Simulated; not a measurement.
# Bi2S6Ta2, r2SCAN: a self-consistent calculation at fixed positions

Program: an electronic-structure code (development build), plane waves with its own PAW datasets. The cell is a known structure type with other elements put in, then strained and with its atoms displaced. It was generated, and needn't be a real material.

## Input

Lengths are in Å, energies in eV and positions fractional. Keys for the starting density, mixing and convergence are left out.

```yaml
crystal:
  lattice:
    - [3.5126, 0.009214, -0.015804]
    - [1.737109, -7.280933, 0.014868]
    - [0.036278, 0.025096, -8.029227]
  atoms:
    - { symbol: Bi, position: [0.03628, 0.971277, 0.753471] }
    - { symbol: Bi, position: [0.978087, 0.010794, 0.266694] }
    - { symbol: S, position: [0.948105, 0.185931, 0.026645] }
    - { symbol: S, position: [0.084433, 0.766894, 0.486178] }
    - { symbol: S, position: [0.652356, 0.66546, 0.818805] }
    - { symbol: S, position: [0.348891, 0.350098, 0.345667] }
    - { symbol: Ta, position: [0.262506, 0.485563, 0.007608] }
    - { symbol: Ta, position: [0.701155, 0.503839, 0.550099] }
    - { symbol: S, position: [0.679824, 0.68922, 0.167205] }
    - { symbol: S, position: [0.319452, 0.341031, 0.684024] }
kpoints:
  mp_grid: { grid: [5, 3, 3], shift: [0.0, 0.5, 0.0] }
magnetization:
  spin_polarized: false
scf:
  occupations: { method: fermi_dirac, width: 0.1194 }
  lower_state_search: "off"
hamiltonian:
  pseudopotentials: { kind: paw }
  xc: r2scan
basis:
  ecutwfc: 500
```

## Result

- Free energy: -50148.3748 eV per cell, -5014.8375 eV per atom (its zero depends on the PAW datasets)
- Energy extrapolated to zero smearing: -50148.2634 eV per cell
- Valence electrons: 92
- k-points at the start of the run: 23
- Spin: not polarised

Electrons near each atom are the smooth valence density's integral over a sphere (radii in Å: Bi 1.40, S 1.32, Ta 1.40). The spheres may overlap, only waves up to 11 Å⁻¹ are summed, and the values aren't ionic charges.

| Atom | Electrons |
|---|---|
| Bi 1 | 12.75 |
| Bi 2 | 12.89 |
| S 3 | 5.52 |
| S 4 | 5.51 |
| S 5 | 5.49 |
| S 6 | 5.36 |
| Ta 7 | 10.83 |
| Ta 8 | 11.24 |
| S 9 | 5.33 |
| S 10 | 5.59 |

Long-wave Fourier components of the smooth valence density, as its integral over the cell times exp(-iG·r), in electrons:

| h k l | d, Å | Re | Im |
|---|---|---|---|
| 0 0 1 | 8.029 | -0.91 | 2.42 |
| 0 1 0 | 7.285 | -4.41 | 1.86 |
| 0 1 -1 | 5.412 | 3.37 | 1.41 |
| 0 1 1 | 5.379 | -2.17 | -6.10 |
| 0 0 2 | 4.014 | -5.64 | -3.56 |
| 0 2 0 | 3.643 | 21.3 | 2.26 |
| 0 1 -2 | 3.525 | -25.9 | -8.25 |
| 0 1 2 | 3.507 | -26.8 | 4.74 |
| 1 0 0 | 3.419 | 13.9 | -1.65 |
| 1 1 0 | 3.411 | 17.4 | 1.13 |
| 0 2 -1 | 3.325 | 3.68 | -8.41 |
| 0 2 1 | 3.309 | -4.28 | -3.72 |
| 1 0 1 | 3.157 | 2.39 | -7.70 |
| 1 1 1 | 3.147 | 0.93 | 4.11 |

This state isn't known to be the ground state.
